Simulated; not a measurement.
# Cl8Zr2Be, r2SCAN: a self-consistent calculation at fixed positions

Program: an electronic-structure code (development build), plane waves with its own PAW datasets. The cell is a crystal's, with a point defect. It was generated, and needn't be a real material.

## Input

Lengths are in Å, energies in eV and positions fractional. Keys for the starting density, mixing and convergence are left out.

```yaml
crystal:
  lattice:
    - [6.738473, 0.027498, 0.003912]
    - [0.03202, 7.5088, 0.024555]
    - [-2.18677, 0.010636, 6.00483]
  atoms:
    - { symbol: Cl, position: [0.216432, 0.107224, 0.997821] }
    - { symbol: Cl, position: [0.800979, 0.105958, 0.53392] }
    - { symbol: Cl, position: [0.787019, 0.934562, 0.008656] }
    - { symbol: Cl, position: [0.221083, 0.890518, 0.476182] }
    - { symbol: Zr, position: [0.020361, 0.162065, 0.292001] }
    - { symbol: Zr, position: [0.989881, 0.825374, 0.777351] }
    - { symbol: Cl, position: [0.764356, 0.373907, 0.042904] }
    - { symbol: Cl, position: [0.248254, 0.371448, 0.528684] }
    - { symbol: Cl, position: [0.22461, 0.622624, 0.947442] }
    - { symbol: Cl, position: [0.776521, 0.597049, 0.506734] }
    - { symbol: Be, position: [0.560255, 0.422519, 0.265926] }
kpoints:
  mp_grid: { grid: [3, 3, 3], shift: [0.0, 0.0, 0.0] }
magnetization:
  spin_polarized: false
scf:
  occupations: { method: fermi_dirac }
  lower_state_search: "off"
hamiltonian:
  pseudopotentials: { kind: paw }
  xc: r2scan
total_charge: 1
basis:
  ecutwfc: 500
```

## Result

- Free energy: -17172.9808 eV per cell, -1561.1801 eV per atom (its zero depends on the PAW datasets)
- Energy extrapolated to zero smearing: -17172.8898 eV per cell
- Valence electrons: 81
- k-points at the start of the run: 14
- Spin: not polarised

Electrons near each atom are the smooth valence density's integral over a sphere (radii in Å: Cl 1.28, Zr 1.40, Be 1.31). The spheres may overlap, only waves up to 11 Å⁻¹ are summed, and the values aren't ionic charges.

| Atom | Electrons |
|---|---|
| Cl 1 | 6.20 |
| Cl 2 | 6.25 |
| Cl 3 | 6.27 |
| Cl 4 | 6.21 |
| Zr 5 | 9.85 |
| Zr 6 | 9.92 |
| Cl 7 | 6.21 |
| Cl 8 | 6.20 |
| Cl 9 | 6.31 |
| Cl 10 | 6.23 |
| Be 11 | 1.15 |

Long-wave Fourier components of the smooth valence density, as its integral over the cell times exp(-iG·r), in electrons:

| h k l | d, Å | Re | Im |
|---|---|---|---|
| 0 1 0 | 7.508 | 10.9 | -2.62 |
| 1 0 0 | 6.333 | 26.2 | -0.53 |
| 0 0 1 | 6.006 | -1.28 | 0.76 |
| 1 0 -1 | 5.369 | -1.85 | -0.71 |
| 1 1 0 | 4.865 | 11.8 | 0.16 |
| 1 -1 0 | 4.817 | 10.8 | -1.50 |
| 0 1 1 | 4.705 | -13.4 | 1.71 |
| 0 1 -1 | 4.675 | 16.0 | 3.16 |
| 1 1 -1 | 4.373 | 19.3 | 5.69 |
| 1 -1 -1 | 4.362 | -11.4 | -0.40 |
| 1 0 1 | 3.763 | 0.45 | 1.60 |
| 0 2 0 | 3.754 | 0.35 | -0.91 |
| 1 1 1 | 3.378 | -13.1 | 3.00 |
| 1 -1 1 | 3.351 | 4.61 | -1.85 |

This state isn't known to be the ground state.
